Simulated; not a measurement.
# Si4Ta4Rh4, PBE with spin-orbit coupling: a self-consistent calculation at fixed positions

Program: an electronic-structure code (development build), plane waves with its own PAW datasets. The cell is a known structure type with other elements put in, then strained and with its atoms displaced. It was generated, and needn't be a real material.

## Input

Lengths are in Å, energies in eV and positions fractional. Keys for the starting density, mixing and convergence are left out.

```yaml
crystal:
  lattice:
    - [6.156783, -0.022755, 0.006261]
    - [-0.013504, 3.654508, -0.002198]
    - [0.007131, -0.004219, 7.069666]
  atoms:
    - { symbol: Si, position: [0.73616, 0.256228, 0.37274] }
    - { symbol: Si, position: [0.764035, 0.779541, 0.872845] }
    - { symbol: Si, position: [0.223489, 0.249646, 0.130361] }
    - { symbol: Si, position: [0.250869, 0.74231, 0.61686] }
    - { symbol: Ta, position: [0.975177, 0.233259, 0.676324] }
    - { symbol: Ta, position: [0.524407, 0.784505, 0.169943] }
    - { symbol: Ta, position: [0.480292, 0.270387, 0.814643] }
    - { symbol: Ta, position: [0.038736, 0.740698, 0.320057] }
    - { symbol: Rh, position: [0.357541, 0.252858, 0.460715] }
    - { symbol: Rh, position: [0.133121, 0.737209, 0.936935] }
    - { symbol: Rh, position: [0.831519, 0.23859, 0.058335] }
    - { symbol: Rh, position: [0.65423, 0.729997, 0.573926] }
kpoints:
  mp_grid: { grid: [3, 5, 3], shift: [0.0, 0.5, 0.0] }
magnetization:
  noncollinear: true
  spin_orbit: true
scf:
  occupations: { method: methfessel_paxton, width: 0.0226 }
hamiltonian:
  pseudopotentials: { kind: paw_fr }
  xc: pbe
basis:
  ecutwfc: 420
```

## Result

- Free energy: -67988.2621 eV per cell, -5665.6885 eV per atom (its zero depends on the PAW datasets)
- Energy extrapolated to zero smearing: -67988.2621 eV per cell
- Valence electrons: 136
- k-points at the start of the run: 23
- Spin: spinor wavefunctions, with every site's spin moment under 0.01 μB

Electrons near each atom are the smooth valence density's integral over a sphere (radii in Å: Si 1.40, Ta 1.40, Rh 1.40). The spheres may overlap, only waves up to 11 Å⁻¹ are summed, and the values aren't ionic charges.

| Atom | Electrons |
|---|---|
| Si 1 | 4.44 |
| Si 2 | 4.91 |
| Si 3 | 4.38 |
| Si 4 | 4.74 |
| Ta 5 | 11.51 |
| Ta 6 | 11.41 |
| Ta 7 | 11.46 |
| Ta 8 | 11.50 |
| Rh 9 | 17.07 |
| Rh 10 | 16.97 |
| Rh 11 | 17.09 |
| Rh 12 | 17.04 |

Long-wave Fourier components of the smooth valence density, as the integral over the cell of the density times exp(-iG·r), in electrons:

| h k l | d, Å | Re | Im |
|---|---|---|---|
| 0 0 1 | 7.070 | -0.26 | 3.77 |
| 1 0 0 | 6.157 | -0.21 | 2.03 |
| 1 0 1 | 4.647 | 13.7 | 2.18 |
| 1 0 -1 | 4.638 | 15.0 | 3.45 |
| 0 1 0 | 3.654 | -0.60 | -0.18 |
| 0 0 2 | 3.535 | 16.2 | -4.61 |
| 0 1 -1 | 3.248 | -3.40 | 3.70 |
| 0 1 1 | 3.245 | 7.25 | -0.77 |
| 1 -1 0 | 3.153 | -0.56 | -1.59 |
| 1 1 0 | 3.132 | 1.49 | 3.96 |
| 2 0 0 | 3.078 | 7.52 | -2.99 |
| 1 0 2 | 3.068 | 21.5 | 3.26 |
| 1 0 -2 | 3.063 | -22.8 | -4.10 |
| 1 -1 1 | 2.882 | -26.9 | 7.40 |

This state isn't known to be the ground state.
